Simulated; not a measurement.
# Sc3SnBS, PBE: a self-consistent calculation at fixed positions

Program: an electronic-structure code (development build), plane waves with its own PAW datasets. The cell is a crystal's, with a point defect. It was generated, and needn't be a real material.

## Input

Lengths are in Å, energies in eV and positions fractional. Keys for the starting density, mixing and convergence are left out.

```yaml
crystal:
  lattice:
    - [4.987092, 0.004386, 0.097451]
    - [0.004386, 4.99153, -0.094777]
    - [0.097451, -0.094777, 5.039079]
  atoms:
    - { symbol: Sc, position: [0.005464, 0.493655, 0.507891] }
    - { symbol: Sc, position: [0.480613, 0.008093, 0.474222] }
    - { symbol: Sc, position: [0.500176, 0.506021, 0.000644] }
    - { symbol: Sn, position: [0.000727, 0.952681, 0.984766] }
    - { symbol: B, position: [0.468493, 0.51065, 0.496945] }
    - { symbol: S, position: [0.409771, 0.94205, 0.031281] }
kpoints:
  mp_grid: { grid: [4, 4, 4], shift: [0.5, 0.5, 0.5] }
magnetization:
  spin_polarized: false
scf:
  occupations: { method: fermi_dirac, width: 0.0367 }
  lower_state_search: "off"
hamiltonian:
  pseudopotentials: { kind: paw }
  xc: pbe
total_charge: -1
basis:
  ecutwfc: 420
```

## Result

- Free energy: -13480.6163 eV per cell, -2246.7694 eV per atom (its zero depends on the PAW datasets)
- Energy extrapolated to zero smearing: -13480.6066 eV per cell
- Valence electrons: 57
- k-points at the start of the run: 32
- Spin: not polarised

Electrons near each atom are the smooth valence density's integral over a sphere (radii in Å: Sc 1.40, Sn 1.40, B 1.15, S 1.32). The spheres may overlap, only waves up to 11 Å⁻¹ are summed, and the values aren't ionic charges.

| Atom | Electrons |
|---|---|
| Sc 1 | 9.52 |
| Sc 2 | 9.76 |
| Sc 3 | 9.81 |
| Sn 4 | 12.68 |
| B 5 | 2.71 |
| S 6 | 6.11 |

Long-wave Fourier components of the smooth valence density, as its integral over the cell times exp(-iG·r), in electrons:

| h k l | d, Å | Re | Im |
|---|---|---|---|
| 0 0 1 | 5.034 | 4.54 | -0.88 |
| 0 1 0 | 4.989 | 3.74 | 4.61 |
| 1 0 0 | 4.984 | -3.66 | -4.25 |
| 1 0 1 | 3.613 | 0.56 | 2.87 |
| 0 1 -1 | 3.612 | 6.90 | 6.05 |
| 1 1 0 | 3.531 | 1.64 | -0.56 |
| 1 -1 0 | 3.521 | 0.41 | -3.29 |
| 0 1 1 | 3.478 | 6.48 | 3.40 |
| 1 0 -1 | 3.475 | 1.50 | -3.26 |
| 1 -1 1 | 2.962 | 22.2 | -0.49 |
| 1 1 1 | 2.892 | 22.2 | 1.92 |
| 1 1 -1 | 2.890 | 23.7 | -1.42 |
| 1 -1 -1 | 2.814 | 21.5 | -4.04 |
| 0 0 2 | 2.517 | 25.1 | 1.76 |

This state isn't known to be the ground state.
